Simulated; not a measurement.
# Sr4H4I4, r2SCAN: a self-consistent calculation at fixed positions

Program: an electronic-structure code (development build), plane waves with its own PAW datasets. The cell is strained, with displaced atoms. It was generated, and needn't be a real material.

## Input

Lengths are in Å, energies in eV and positions fractional. Keys for the starting density, mixing and convergence are left out.

```yaml
crystal:
  lattice:
    - [8.684935, 0.008841, 0.01261]
    - [0.00442, 4.356059, -0.004105]
    - [0.012189, -0.007935, 8.404039]
  atoms:
    - { symbol: Sr, position: [0.986903, 0.429914, 0.196474] }
    - { symbol: Sr, position: [0.511412, 0.490695, 0.165597] }
    - { symbol: Sr, position: [0.235631, 0.0672, 0.792724] }
    - { symbol: Sr, position: [0.785651, 0.089183, 0.800143] }
    - { symbol: H, position: [0.978564, 0.994511, 0.993276] }
    - { symbol: H, position: [0.502408, 0.064784, 0.983278] }
    - { symbol: H, position: [0.214661, 0.516926, 0.014764] }
    - { symbol: H, position: [0.753283, 0.577143, 0.957938] }
    - { symbol: I, position: [0.036604, 0.460911, 0.706035] }
    - { symbol: I, position: [0.503708, 0.4847, 0.695149] }
    - { symbol: I, position: [0.2409, 0.020408, 0.327053] }
    - { symbol: I, position: [0.742924, 0.052211, 0.286077] }
kpoints:
  mp_grid: { grid: [2, 4, 2], shift: [0.5, 0.0, 0.5] }
magnetization:
  spin_polarized: false
scf:
  occupations: { method: fermi_dirac }
  lower_state_search: "off"
hamiltonian:
  pseudopotentials: { kind: paw }
  xc: r2scan
basis:
  ecutwfc: 500
```

## Result

- Free energy: -44407.7056 eV per cell, -3700.6421 eV per atom (its zero depends on the PAW datasets)
- Energy extrapolated to zero smearing: -44407.7056 eV per cell
- Valence electrons: 112
- k-points at the start of the run: 8
- Spin: not polarised

Electrons near each atom are the smooth valence density's integral over a sphere (radii in Å: Sr 1.40, H 0.66, I 1.40). The spheres may overlap, only waves up to 11 Å⁻¹ are summed, and the values aren't ionic charges.

| Atom | Electrons |
|---|---|
| Sr 1 | 8.07 |
| Sr 2 | 8.00 |
| Sr 3 | 8.17 |
| Sr 4 | 8.06 |
| H 5 | 0.64 |
| H 6 | 0.63 |
| H 7 | 0.62 |
| H 8 | 0.63 |
| I 9 | 15.38 |
| I 10 | 15.20 |
| I 11 | 15.18 |
| I 12 | 15.28 |

Long-wave Fourier components of the smooth valence density, as its integral over the cell times exp(-iG·r), in electrons:

| h k l | d, Å | Re | Im |
|---|---|---|---|
| 1 0 0 | 8.685 | 2.70 | -1.97 |
| 0 0 1 | 8.404 | -3.99 | 2.00 |
| 1 0 1 | 6.048 | 5.65 | 6.69 |
| 1 0 -1 | 6.031 | -4.68 | 3.95 |
| 0 1 0 | 4.356 | -1.22 | -19.5 |
| 2 0 0 | 4.342 | -0.59 | -7.45 |
| 0 0 2 | 4.202 | -54.2 | -0.61 |
| 1 1 0 | 3.897 | 5.10 | -3.65 |
| 1 -1 0 | 3.891 | 0.52 | 5.10 |
| 0 1 -1 | 3.870 | -3.92 | 25.2 |
| 0 1 1 | 3.864 | -1.22 | -24.4 |
| 2 0 1 | 3.862 | 5.20 | 26.3 |
| 2 0 -1 | 3.853 | 0.86 | -20.6 |
| 1 0 2 | 3.787 | -0.67 | 2.19 |

This state isn't known to be the ground state.
